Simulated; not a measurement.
# La6C3B2Br3, revPBE: a self-consistent calculation at fixed positions

Program: an electronic-structure code (development build), plane waves with its own PAW datasets. The cell is a known structure type with other elements put in, at an estimated volume. It was generated, and needn't be a real material.

## Input

Lengths are in Å, energies in eV and positions fractional. Keys for the starting density, mixing and convergence are left out.

```yaml
crystal:
  lattice:
    - [8.669246, 0.0, 0.0]
    - [0.0, 3.858933, 0.0]
    - [-3.946583, 0.0, 9.513798]
  atoms:
    - { symbol: La, position: [0.37219, 0.5, 0.22227] }
    - { symbol: La, position: [0.62781, 0.5, 0.77773] }
    - { symbol: La, position: [0.28665, 0.0, 0.48357] }
    - { symbol: La, position: [0.71335, 0.0, 0.51643] }
    - { symbol: C, position: [0.5, 0.5, 0.5] }
    - { symbol: B, position: [0.0928, 0.0, 0.065] }
    - { symbol: B, position: [0.9072, 0.0, 0.935] }
    - { symbol: Br, position: [0.65045, 0.0, 0.18683] }
    - { symbol: Br, position: [0.34955, 0.0, 0.81317] }
    - { symbol: Br, position: [0.0, 0.5, 0.5] }
    - { symbol: La, position: [0.94329, 0.5, 0.16333] }
    - { symbol: La, position: [0.05671, 0.5, 0.83667] }
    - { symbol: C, position: [0.1673, 0.0, 0.2264] }
    - { symbol: C, position: [0.8327, 0.0, 0.7736] }
kpoints:
  mp_grid: { grid: [3, 5, 2], shift: [0.5, 0.0, 0.0] }
magnetization:
  spin_polarized: false
scf:
  occupations: { method: gaussian, width: 0.124 }
  lower_state_search: "off"
hamiltonian:
  pseudopotentials: { kind: paw }
  xc: revpbe
basis:
  ecutwfc: 420
```

## Result

- Free energy: -46986.1269 eV per cell, -3356.1519 eV per atom (its zero depends on the PAW datasets)
- Energy extrapolated to zero smearing: -46986.1012 eV per cell
- Valence electrons: 105
- k-points at the start of the run: 12
- Spin: not polarised

Electrons near each atom are the smooth valence density's integral over a sphere (radii in Å: La 1.40, C 1.06, B 1.15, Br 1.40). The spheres may overlap, only waves up to 11 Å⁻¹ are summed, and the values aren't ionic charges.

| Atom | Electrons |
|---|---|
| La 1 | 8.31 |
| La 2 | 8.31 |
| La 3 | 8.35 |
| La 4 | 8.35 |
| C 5 | 3.61 |
| B 6 | 3.32 |
| B 7 | 3.32 |
| Br 8 | 6.15 |
| Br 9 | 6.15 |
| Br 10 | 6.17 |
| La 11 | 8.30 |
| La 12 | 8.30 |
| C 13 | 3.94 |
| C 14 | 3.94 |

Long-wave Fourier components of the smooth valence density, as its integral over the cell times exp(-iG·r), in electrons:

| h k l | d, Å | Re | Im |
|---|---|---|---|
| 0 0 1 | 9.514 | -5.03 | 0.00 |
| 1 0 0 | 8.008 | 3.73 | 0.00 |
| 1 0 -1 | 7.765 | 18.9 | 0.00 |
| 1 0 1 | 5.220 | 2.12 | 0.00 |
| 1 0 -2 | 5.021 | -1.20 | 0.00 |
| 0 0 2 | 4.757 | -7.81 | 0.00 |
| 2 0 -1 | 4.331 | 3.30 | 0.00 |
| 2 0 0 | 4.004 | 1.03 | 0.00 |
| 2 0 -2 | 3.883 | -0.27 | 0.00 |
| 0 1 0 | 3.859 | -0.33 | 0.00 |
| 0 1 1 | 3.576 | -3.92 | 0.00 |
| 0 1 -1 | 3.576 | -3.92 | 0.00 |
| 1 0 2 | 3.538 | 7.52 | 0.00 |
| 1 1 0 | 3.476 | -4.18 | 0.00 |

This state isn't known to be the ground state.
